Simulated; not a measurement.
# Rh8Ba4B8, a composed functional: a self-consistent calculation at fixed positions

Program: an electronic-structure code (development build), plane waves with its own PAW datasets. The cell is strained, with displaced atoms. It was generated, and needn't be a real material.

## Input

Lengths are in Å, energies in eV and positions fractional. Keys for the starting density, mixing and convergence are left out.

```yaml
crystal:
  lattice:
    - [2.024125, 6.028667, 5.843931]
    - [7.912297, 0.058147, 0.003398]
    - [1.99017, 1.884303, -5.701351]
  atoms:
    - { symbol: Rh, position: [0.370993, 0.440367, 0.874359] }
    - { symbol: Rh, position: [0.37645, 0.939458, 0.884771] }
    - { symbol: Rh, position: [0.869384, 0.188164, 0.371595] }
    - { symbol: Rh, position: [0.875794, 0.685333, 0.385458] }
    - { symbol: Rh, position: [0.137154, 0.311544, 0.641274] }
    - { symbol: Rh, position: [0.12542, 0.80741, 0.615709] }
    - { symbol: Rh, position: [0.614639, 0.068568, 0.116798] }
    - { symbol: Rh, position: [0.619581, 0.567342, 0.112019] }
    - { symbol: Ba, position: [0.995909, 0.99329, 0.000725] }
    - { symbol: Ba, position: [0.004563, 0.494284, 0.016987] }
    - { symbol: Ba, position: [0.503429, 0.241964, 0.51905] }
    - { symbol: Ba, position: [0.504527, 0.750997, 0.506823] }
    - { symbol: B, position: [0.157067, 0.080896, 0.524567] }
    - { symbol: B, position: [0.163715, 0.571948, 0.532762] }
    - { symbol: B, position: [0.664813, 0.330271, 0.02614] }
    - { symbol: B, position: [0.651477, 0.850107, 0.011081] }
    - { symbol: B, position: [0.334153, 0.16925, 0.976872] }
    - { symbol: B, position: [0.334392, 0.672041, 0.980341] }
    - { symbol: B, position: [0.83753, 0.424237, 0.47995] }
    - { symbol: B, position: [0.836176, 0.917593, 0.487315] }
kpoints:
  mp_grid: { grid: [3, 3, 4], shift: [0.5, 0.0, 0.5] }
magnetization:
  spin_polarized: false
scf:
  occupations: { method: cold, width: 0.0153 }
  lower_state_search: "off"
hamiltonian:
  pseudopotentials: { kind: paw }
  xc:
    exchange: { pbe: { weight: 1.0, kappa: 1.235, mu: 0.1424 } }
    correlation: lda
basis:
  ecutwfc: 420
```

## Result

- Free energy: -76203.0638 eV per cell, -3810.1532 eV per atom (its zero depends on the PAW datasets)
- Energy extrapolated to zero smearing: -76203.0637 eV per cell
- Valence electrons: 200
- k-points at the start of the run: 18
- Spin: not polarised

Electrons near each atom are the smooth valence density's integral over a sphere (radii in Å: Rh 1.40, Ba 1.40, B 1.15). The spheres may overlap, only waves up to 11 Å⁻¹ are summed, and the values aren't ionic charges.

| Atom | Electrons |
|---|---|
| Rh 1 | 16.69 |
| Rh 2 | 16.71 |
| Rh 3 | 16.62 |
| Rh 4 | 16.60 |
| Rh 5 | 16.74 |
| Rh 6 | 16.64 |
| Rh 7 | 16.69 |
| Rh 8 | 16.58 |
| Ba 9 | 7.40 |
| Ba 10 | 7.40 |
| Ba 11 | 7.40 |
| Ba 12 | 7.40 |
| B 13 | 2.85 |
| B 14 | 3.11 |
| B 15 | 2.98 |
| B 16 | 2.94 |
| B 17 | 3.13 |
| B 18 | 2.89 |
| B 19 | 2.82 |
| B 20 | 2.85 |

Long-wave Fourier components of the smooth valence density, as its integral over the cell times exp(-iG·r), in electrons:

| h k l | d, Å | Re | Im |
|---|---|---|---|
| 1 0 0 | 7.535 | -2.14 | -1.52 |
| 0 1 0 | 6.932 | -0.08 | -0.09 |
| 1 1 0 | 6.490 | -1.83 | 2.30 |
| 1 0 -1 | 5.735 | -103 | 0.02 |
| 0 1 1 | 5.577 | 1.21 | -3.32 |
| 0 0 1 | 5.393 | 2.04 | 2.49 |
| 1 -1 -1 | 4.831 | 0.89 | -0.95 |
| 1 -1 0 | 4.339 | -1.06 | -0.02 |
| 1 1 1 | 4.200 | -2.15 | -4.27 |
| 1 1 -1 | 4.097 | 1.02 | -0.30 |
| 2 0 -1 | 4.027 | 1.68 | 1.80 |
| 2 1 0 | 4.019 | 2.45 | 3.39 |
| 2 0 0 | 3.767 | 12.1 | -0.47 |
| 1 2 0 | 3.740 | 13.1 | 0.98 |

This state isn't known to be the ground state.
